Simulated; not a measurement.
# NbKO3, a composed functional: a self-consistent calculation at fixed positions

Program: an electronic-structure code (development build), plane waves with its own PAW datasets. The cell matches entry 2310011 of the Crystallography Open Database, at 1.040 times its volume per atom.

## Input

Lengths are in Å, energies in eV and positions fractional. Keys for the starting density, mixing and convergence are left out.

```yaml
crystal:
  lattice:
    - [-2.885838, 0.0, 2.897489]
    - [0.0, -4.023052, 0.0]
    - [2.885838, 0.0, 2.897489]
  atoms:
    - { symbol: Nb, position: [0.0, 0.0, 0.0], spin: 1.0 }
    - { symbol: K, position: [0.517, 0.5, 0.517] }
    - { symbol: O, position: [0.021, 0.5, 0.021] }
    - { symbol: O, position: [0.031, 0.0, 0.539] }
    - { symbol: O, position: [0.539, 0.0, 0.031] }
kpoints:
  mp_grid: { grid: [3, 3, 3], shift: [0, 0, 0] }
magnetization:
  spin_polarized: true
scf:
  occupations: { method: fermi_dirac }
hamiltonian:
  pseudopotentials: { kind: paw }
  xc: { exchange: pbe, correlation: pbe, exx: { coeff: 0.425 } }
basis:
  ecutwfc: 420
```

## Result

The hybrid ran on the mesh above. Its free energy and density were then corrected to a 5×5×5 mesh, by adding the change that a PBE run showed between the two meshes.

- Free energy: -7801.9227 eV per cell, -1560.3845 eV per atom (its zero depends on the PAW datasets)
- Valence electrons: 40
- k-points at the start of the run: 8
- Spin: collinear, with every site's spin moment under 0.01 μB

Electrons near each atom are the smooth valence density's integral over a sphere (radii in Å: Nb 1.40, K 1.40, O 0.95). The spheres may overlap, only waves up to 11 Å⁻¹ are summed, and the values aren't ionic charges.

| Atom | Electrons |
|---|---|
| Nb 1 | 11.74 |
| K 2 | 7.89 |
| O 3 | 5.80 |
| O 4 | 5.80 |
| O 5 | 5.80 |

Long-wave Fourier components of the smooth valence density, as its integral over the cell times exp(-iG·r), in electrons:

| h k l | d, Å | Re | Im |
|---|---|---|---|
| 0 0 1 | 4.089 | 7.44 | 0.29 |
| 1 0 0 | 4.089 | 7.44 | 0.29 |
| 0 1 0 | 4.023 | 7.28 | 0.00 |
| 1 0 1 | 2.897 | 7.29 | 1.69 |
| 1 0 -1 | 2.886 | 6.65 | 0.00 |
| 0 1 1 | 2.868 | 6.63 | 0.33 |
| 0 1 -1 | 2.868 | 6.63 | -0.33 |
| 1 1 0 | 2.868 | 6.63 | 0.33 |
| 1 -1 0 | 2.868 | 6.63 | 0.33 |
| 1 1 1 | 2.351 | -9.23 | 5.01 |
| 1 -1 1 | 2.351 | -9.23 | 5.01 |
| 1 1 -1 | 2.345 | -10.1 | 0.00 |
| 1 -1 -1 | 2.345 | -10.1 | 0.00 |
| 0 0 2 | 2.045 | 15.6 | -4.20 |

This state isn't known to be the ground state.
